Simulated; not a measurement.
# Cu2Se2Fe2O2, PBE +U: a self-consistent calculation at fixed positions

Program: an electronic-structure code (development build), plane waves with its own PAW datasets. The cell is a known structure type with other elements put in, at an estimated volume. It was generated, and needn't be a real material.

## Input

Lengths are in Å, energies in eV and positions fractional. Keys for the starting density, mixing and convergence are left out.

```yaml
crystal:
  lattice:
    - [3.929987, 0.0, 0.0]
    - [0.0, 3.929987, 0.0]
    - [0.0, 0.0, 8.889489]
  atoms:
    - { symbol: Cu, position: [0.75, 0.25, 0.5], spin: 1, spin_axis: [1.0, 0.0, 0.0] }
    - { symbol: Cu, position: [0.25, 0.75, 0.5], spin: 1, spin_axis: [-0.5, 0.86602, 0.0] }
    - { symbol: Se, position: [0.25, 0.25, 0.3442] }
    - { symbol: Se, position: [0.75, 0.75, 0.6558] }
    - { symbol: Fe, position: [0.25, 0.75, 0.0], spin: 4, spin_axis: [-0.49999, -0.86603, 0.0] }
    - { symbol: Fe, position: [0.75, 0.25, 0.0], spin: 4, spin_axis: [1.0, 1.0e-05, 0.0] }
    - { symbol: O, position: [0.25, 0.25, 0.9256] }
    - { symbol: O, position: [0.75, 0.75, 0.0744] }
kpoints:
  mp_grid: { grid: [5, 5, 2], shift: [0.5, 0.5, 0.5] }
magnetization:
  noncollinear: true
  spin_orbit: false
scf:
  occupations: { method: cold, width: 0.0589 }
hamiltonian:
  pseudopotentials: { kind: paw }
  xc: pbe
  hubbard:
    projectors: all-electron-ortho-atomic
    sites: [{ species: Cu, l: d, u_eff: 3.32 }]
basis:
  ecutwfc: 420
```

## Result

- Free energy: -34281.5245 eV per cell, -4285.1906 eV per atom (its zero depends on the PAW datasets)
- Energy extrapolated to zero smearing: -34281.5259 eV per cell
- Valence electrons: 114
- k-points at the start of the run: 25
- Spin: spinor wavefunctions
- Total spin moment of the cell: about (4.2, -7.7, 0.0) μB

Electrons near each atom are the smooth valence density's integral over a sphere (radii in Å: Cu 1.40, Se 1.40, Fe 1.40, O 0.95). The spheres may overlap, only waves up to 11 Å⁻¹ are summed, and the values aren't ionic charges. The spin moments are the program's own, under a smooth weight round each atom that overlaps its neighbours', so an atom can show some of a neighbour's spin and they needn't add up to the total.

| Atom | Electrons | Spin moment (x, y, z), μB |
|---|---|---|
| Cu 1 | 18.74 | 0.03, -0.06, 0.00 |
| Cu 2 | 18.74 | 0.03, -0.06, 0.00 |
| Se 3 | 15.07 | 0.04, -0.08, 0.00 |
| Se 4 | 15.07 | 0.04, -0.08, 0.00 |
| Fe 5 | 15.40 | 1.71, -3.12, 0.00 |
| Fe 6 | 15.40 | 1.73, -3.11, 0.00 |
| O 7 | 5.63 | 0.36, -0.65, 0.00 |
| O 8 | 5.63 | 0.36, -0.65, 0.00 |

Eigenvalues of the Hubbard occupation matrices (spin and orbital together):

- Cu 1 3d: 0.96 0.96 0.96 0.96 0.97 0.99 0.99 0.99 0.99 0.99
- Cu 2 3d: 0.96 0.96 0.96 0.96 0.97 0.99 0.99 0.99 0.99 0.99

Long-wave Fourier components of the smooth valence density, as its integral over the cell times exp(-iG·r), in electrons:

| h k l | d, Å | Re | Im |
|---|---|---|---|
| 0 0 1 | 8.889 | -12.9 | 0.00 |
| 0 0 2 | 4.445 | 56.1 | 0.00 |
| 0 1 1 | 3.594 | -15.5 | 0.00 |
| 0 1 -1 | 3.594 | 15.5 | 0.00 |
| 1 0 1 | 3.594 | -15.5 | 0.00 |
| 1 0 -1 | 3.594 | 15.5 | 0.00 |
| 0 0 3 | 2.963 | 16.1 | 0.00 |
| 0 1 2 | 2.944 | 26.9 | 0.00 |
| 0 1 -2 | 2.944 | -26.9 | 0.00 |
| 1 0 2 | 2.944 | 26.9 | 0.00 |
| 1 0 -2 | 2.944 | -26.9 | 0.00 |
| 1 1 0 | 2.779 | 20.4 | 0.00 |
| 1 -1 0 | 2.779 | -20.4 | 0.00 |
| 1 1 1 | 2.652 | -2.69 | 0.00 |

This state isn't known to be the ground state.
